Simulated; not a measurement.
# In4F3, BLYP: a self-consistent calculation at fixed positions

Program: an electronic-structure code (development build), plane waves with its own PAW datasets. The cell is a known structure type with other elements put in, at an estimated volume. It was generated, and needn't be a real material.

## Input

Lengths are in Å, energies in eV and positions fractional. Keys for the starting density, mixing and convergence are left out.

```yaml
crystal:
  lattice:
    - [3.780254, 0.0, 0.0]
    - [-1.890127, 3.273797, 0.0]
    - [-1.890127, 1.091263, 11.858559]
  atoms:
    - { symbol: In, position: [0.71717, 0.28283, 0.1515] }
    - { symbol: In, position: [0.28283, 0.71717, 0.8485] }
    - { symbol: In, position: [0.146, 0.854, 0.438] }
    - { symbol: In, position: [0.854, 0.146, 0.562] }
    - { symbol: F, position: [0.0, 0.0, 0.0] }
    - { symbol: F, position: [0.42603, 0.57397, 0.2781] }
    - { symbol: F, position: [0.57397, 0.42603, 0.7219] }
kpoints:
  mp_grid: { grid: [6, 6, 2], shift: [0.5, 0.5, 0.0] }
magnetization:
  spin_polarized: false
scf:
  occupations: { method: fermi_dirac }
  lower_state_search: "off"
hamiltonian:
  pseudopotentials: { kind: paw }
  xc: blyp
basis:
  ecutwfc: 420
```

## Result

- Free energy: -24887.2427 eV per cell, -3555.3204 eV per atom (its zero depends on the PAW datasets)
- Energy extrapolated to zero smearing: -24887.2071 eV per cell
- Valence electrons: 73
- k-points at the start of the run: 24
- Spin: not polarised

Electrons near each atom are the smooth valence density's integral over a sphere (radii in Å: In 1.40, F 0.96). The spheres may overlap, only waves up to 11 Å⁻¹ are summed, and the values aren't ionic charges.

| Atom | Electrons |
|---|---|
| In 1 | 11.24 |
| In 2 | 11.24 |
| In 3 | 11.57 |
| In 4 | 11.57 |
| F 5 | 6.62 |
| F 6 | 6.63 |
| F 7 | 6.63 |

Long-wave Fourier components of the smooth valence density, as its integral over the cell times exp(-iG·r), in electrons:

| h k l | d, Å | Re | Im |
|---|---|---|---|
| 0 0 1 | 11.859 | -4.04 | 0.00 |
| 0 0 2 | 5.929 | 2.71 | 0.00 |
| 0 0 3 | 3.953 | -12.5 | 0.00 |
| 0 1 0 | 3.260 | 1.95 | 0.00 |
| 1 0 0 | 3.260 | 1.95 | 0.00 |
| 1 -1 -1 | 3.260 | 1.95 | 0.00 |
| 0 1 1 | 3.220 | -6.28 | 0.00 |
| 1 0 -1 | 3.220 | -6.28 | 0.00 |
| 1 -1 0 | 3.220 | -6.29 | 0.00 |
| 0 1 -1 | 3.072 | -0.32 | 0.00 |
| 1 0 1 | 3.072 | -0.32 | 0.00 |
| 1 -1 -2 | 3.072 | -0.32 | 0.00 |
| 0 1 2 | 2.974 | -1.66 | 0.00 |
| 1 0 -2 | 2.974 | -1.66 | 0.00 |

This state isn't known to be the ground state.
